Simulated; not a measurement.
# SZn, a composed functional: a self-consistent calculation at fixed positions

Program: an electronic-structure code (development build), plane waves with its own PAW datasets. The cell is a known structure type with other elements put in, then strained and with its atoms displaced. It was generated, and needn't be a real material.

## Input

Lengths are in Å, energies in eV and positions fractional. Keys for the starting density, mixing and convergence are left out.

```yaml
crystal:
  lattice:
    - [0.025909, 2.500783, 2.454459]
    - [2.410607, 0.003424, 2.476945]
    - [2.385103, 2.497764, 0.028928]
  atoms:
    - { symbol: S, position: [0.061406, 0.985182, 0.982954] }
    - { symbol: Zn, position: [0.548661, 0.515664, 0.51521] }
kpoints:
  mp_grid: { grid: [6, 6, 6], shift: [0.5, 0.0, 0.5] }
magnetization:
  spin_polarized: false
scf:
  occupations: { method: fermi_dirac, width: 0.1439 }
  lower_state_search: "off"
hamiltonian:
  pseudopotentials: { kind: paw }
  xc: { exchange: r2scan, correlation: pbesol }
basis:
  ecutwfc: 500
```

## Result

- Free energy: -4240.5051 eV per cell, -2120.2526 eV per atom (its zero depends on the PAW datasets)
- Energy extrapolated to zero smearing: -4240.5036 eV per cell
- Valence electrons: 18
- k-points at the start of the run: 108
- Spin: not polarised

Electrons near each atom are the smooth valence density's integral over a sphere (radii in Å: S 1.32, Zn 1.40). The spheres may overlap, only waves up to 11 Å⁻¹ are summed, and the values aren't ionic charges.

| Atom | Electrons |
|---|---|
| S 1 | 5.67 |
| Zn 2 | 11.41 |

Long-wave Fourier components of the smooth valence density, as its integral over the cell times exp(-iG·r), in electrons:

| h k l | d, Å | Re | Im |
|---|---|---|---|
| 1 1 1 | 2.844 | -4.75 | 3.50 |
| 0 1 0 | 2.839 | -5.68 | 1.05 |
| 1 0 0 | 2.803 | -5.52 | 1.53 |
| 0 0 1 | 2.799 | -5.70 | 1.05 |
| 1 0 1 | 2.498 | 8.70 | -3.46 |
| 1 1 0 | 2.451 | 8.52 | -3.44 |
| 0 1 1 | 2.385 | 8.75 | -1.12 |
| 2 1 1 | 1.752 | 4.25 | -4.32 |
| 0 1 -1 | 1.747 | 6.05 | -0.02 |
| 1 2 1 | 1.728 | 4.95 | -3.22 |
| 1 1 2 | 1.725 | 4.95 | -3.20 |
| 1 -1 0 | 1.725 | 5.78 | -1.29 |
| 1 0 -1 | 1.691 | 5.62 | -1.25 |
| 2 1 2 | 1.501 | -3.11 | 3.91 |

This state isn't known to be the ground state.
